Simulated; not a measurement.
# La4Be2Zn9Hg, r2SCAN: a self-consistent calculation at fixed positions

Program: an electronic-structure code (development build), plane waves with its own PAW datasets. The cell is a crystal's, with a point defect. It was generated, and needn't be a real material.

## Input

Lengths are in Å, energies in eV and positions fractional. Keys for the starting density, mixing and convergence are left out.

```yaml
crystal:
  lattice:
    - [4.192054, 0.036143, -0.072966]
    - [2.029227, -8.005985, -0.141319]
    - [0.146927, -0.114218, -9.056809]
  atoms:
    - { symbol: La, position: [0.79574, 0.410672, 0.750782] }
    - { symbol: La, position: [0.197487, 0.593422, 0.249539] }
    - { symbol: La, position: [0.989479, 0.008956, 0.002544] }
    - { symbol: La, position: [0.99147, 0.004325, 0.503876] }
    - { symbol: Be, position: [0.444584, 0.110893, 0.75084] }
    - { symbol: Be, position: [0.551838, 0.890446, 0.254408] }
    - { symbol: Zn, position: [0.178571, 0.622356, 0.888506] }
    - { symbol: Zn, position: [0.811594, 0.367925, 0.392413] }
    - { symbol: Zn, position: [0.826443, 0.368922, 0.1046] }
    - { symbol: Zn, position: [0.186825, 0.624793, 0.609447] }
    - { symbol: Zn, position: [0.349729, 0.311031, 0.984241] }
    - { symbol: Hg, position: [0.65169, 0.683153, 0.48696] }
    - { symbol: Zn, position: [0.652146, 0.69047, 0.015963] }
    - { symbol: Zn, position: [0.345548, 0.314317, 0.51509] }
    - { symbol: Zn, position: [0.595065, 0.795173, 0.748576] }
    - { symbol: Zn, position: [0.395645, 0.213895, 0.250799] }
kpoints:
  mp_grid: { grid: [5, 3, 2], shift: [0.0, 0.5, 0.5] }
magnetization:
  spin_polarized: false
scf:
  occupations: { method: fermi_dirac }
  lower_state_search: "off"
hamiltonian:
  pseudopotentials: { kind: paw }
  xc: r2scan
basis:
  ecutwfc: 500
```

## Result

- Free energy: -69006.7815 eV per cell, -4312.9238 eV per atom (its zero depends on the PAW datasets)
- Energy extrapolated to zero smearing: -69006.5896 eV per cell
- Valence electrons: 176
- k-points at the start of the run: 15
- Spin: not polarised

Electrons near each atom are the smooth valence density's integral over a sphere (radii in Å: La 1.40, Be 1.31, Zn 1.40, Hg 1.40). The spheres may overlap, only waves up to 11 Å⁻¹ are summed, and the values aren't ionic charges.

| Atom | Electrons |
|---|---|
| La 1 | 8.35 |
| La 2 | 8.34 |
| La 3 | 8.16 |
| La 4 | 8.16 |
| Be 5 | 1.59 |
| Be 6 | 1.57 |
| Zn 7 | 11.57 |
| Zn 8 | 11.62 |
| Zn 9 | 11.58 |
| Zn 10 | 11.78 |
| Zn 11 | 11.60 |
| Hg 12 | 19.07 |
| Zn 13 | 11.52 |
| Zn 14 | 11.59 |
| Zn 15 | 11.39 |
| Zn 16 | 11.38 |

Long-wave Fourier components of the smooth valence density, as its integral over the cell times exp(-iG·r), in electrons:

| h k l | d, Å | Re | Im |
|---|---|---|---|
| 0 0 1 | 9.050 | -7.49 | 0.10 |
| 0 1 0 | 8.021 | -40.7 | 5.04 |
| 0 1 1 | 6.082 | -22.2 | -6.70 |
| 0 1 -1 | 5.927 | 28.5 | -6.43 |
| 0 0 2 | 4.525 | 31.3 | 0.32 |
| 1 0 0 | 4.071 | -11.7 | 4.71 |
| 1 1 0 | 4.037 | -11.2 | -4.28 |
| 0 2 0 | 4.011 | -32.0 | -4.37 |
| 0 1 2 | 3.986 | -7.04 | 2.61 |
| 0 1 -2 | 3.898 | -7.39 | 4.38 |
| 1 0 1 | 3.750 | 7.83 | -4.23 |
| 1 1 1 | 3.742 | -2.20 | 4.36 |
| 0 2 1 | 3.703 | 6.35 | 6.18 |
| 1 0 -1 | 3.677 | -0.14 | -3.66 |

This state isn't known to be the ground state.
